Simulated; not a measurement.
# Sb4Cd4Br4S8, r2SCAN: a self-consistent calculation at fixed positions

Program: an electronic-structure code (development build), plane waves with its own PAW datasets. The cell is strained, with displaced atoms. It was generated, and needn't be a real material.

## Input

Lengths are in Å, energies in eV and positions fractional. Keys for the starting density, mixing and convergence are left out.

```yaml
crystal:
  lattice:
    - [0.160645, 8.028352, 0.069362]
    - [6.513474, -1.874907, -0.083289]
    - [0.288069, -0.081393, -9.542747]
  atoms:
    - { symbol: Sb, position: [0.143942, 0.570003, 0.311585] }
    - { symbol: Sb, position: [0.64215, 0.57535, 0.312924] }
    - { symbol: Sb, position: [0.353257, 0.423215, 0.68842] }
    - { symbol: Sb, position: [0.858098, 0.419574, 0.687149] }
    - { symbol: Cd, position: [0.002288, 0.001857, 0.000777] }
    - { symbol: Cd, position: [0.496959, 0.989129, 0.004385] }
    - { symbol: Cd, position: [0.006588, 0.007922, 0.501732] }
    - { symbol: Cd, position: [0.497067, 0.000466, 0.5001] }
    - { symbol: Br, position: [0.181007, 0.733555, 0.920226] }
    - { symbol: Br, position: [0.684159, 0.731484, 0.926362] }
    - { symbol: Br, position: [0.319366, 0.267728, 0.078163] }
    - { symbol: Br, position: [0.813351, 0.26896, 0.070889] }
    - { symbol: S, position: [0.177117, 0.711919, 0.554466] }
    - { symbol: S, position: [0.67488, 0.705411, 0.551303] }
    - { symbol: S, position: [0.32021, 0.295556, 0.44877] }
    - { symbol: S, position: [0.830483, 0.294221, 0.443062] }
    - { symbol: S, position: [0.464767, 0.833565, 0.25516] }
    - { symbol: S, position: [0.964546, 0.832322, 0.254855] }
    - { symbol: S, position: [0.039127, 0.168031, 0.736786] }
    - { symbol: S, position: [0.545727, 0.170354, 0.748038] }
kpoints:
  mp_grid: { grid: [3, 3, 2], shift: [0.5, 0.0, 0.5] }
magnetization:
  spin_polarized: false
scf:
  occupations: { method: fermi_dirac, width: 0.0125 }
  lower_state_search: "off"
hamiltonian:
  pseudopotentials: { kind: paw }
  xc: r2scan
basis:
  ecutwfc: 500
```

## Result

- Free energy: -77499.6431 eV per cell, -3874.9822 eV per atom (its zero depends on the PAW datasets)
- Energy extrapolated to zero smearing: -77499.6431 eV per cell
- Valence electrons: 216
- k-points at the start of the run: 9
- Spin: not polarised

Electrons near each atom are the smooth valence density's integral over a sphere (radii in Å: Sb 1.40, Cd 1.40, Br 1.40, S 1.32). The spheres may overlap, only waves up to 11 Å⁻¹ are summed, and the values aren't ionic charges.

| Atom | Electrons |
|---|---|
| Sb 1 | 12.84 |
| Sb 2 | 12.88 |
| Sb 3 | 12.87 |
| Sb 4 | 12.88 |
| Cd 5 | 18.59 |
| Cd 6 | 18.62 |
| Cd 7 | 18.63 |
| Cd 8 | 18.58 |
| Br 9 | 6.10 |
| Br 10 | 6.10 |
| Br 11 | 6.09 |
| Br 12 | 6.10 |
| S 13 | 5.30 |
| S 14 | 5.32 |
| S 15 | 5.34 |
| S 16 | 5.31 |
| S 17 | 5.34 |
| S 18 | 5.30 |
| S 19 | 5.36 |
| S 20 | 5.30 |

Long-wave Fourier components of the smooth valence density, as the integral over the cell of the density times exp(-iG·r), in electrons:

| h k l | d, Å | Re | Im |
|---|---|---|---|
| 0 0 1 | 9.538 | -20.0 | -0.34 |
| 1 0 0 | 7.760 | 0.38 | -1.87 |
| 0 1 0 | 6.545 | 27.9 | -0.76 |
| 1 0 -1 | 6.036 | -0.74 | -0.06 |
| 1 0 1 | 6.003 | -0.51 | 2.13 |
| 1 -1 0 | 5.789 | -0.04 | 1.56 |
| 0 1 1 | 5.502 | 40.0 | 2.17 |
| 0 1 -1 | 5.297 | -2.42 | 2.18 |
| 1 -1 -1 | 5.040 | -0.37 | 0.13 |
| 1 -1 1 | 4.863 | -0.37 | -0.18 |
| 0 0 2 | 4.769 | 41.8 | -1.50 |
| 1 1 0 | 4.469 | -0.10 | -3.76 |
| 1 1 1 | 4.085 | 0.06 | 1.87 |
| 1 0 -2 | 4.073 | 0.42 | -0.84 |

This state isn't known to be the ground state.
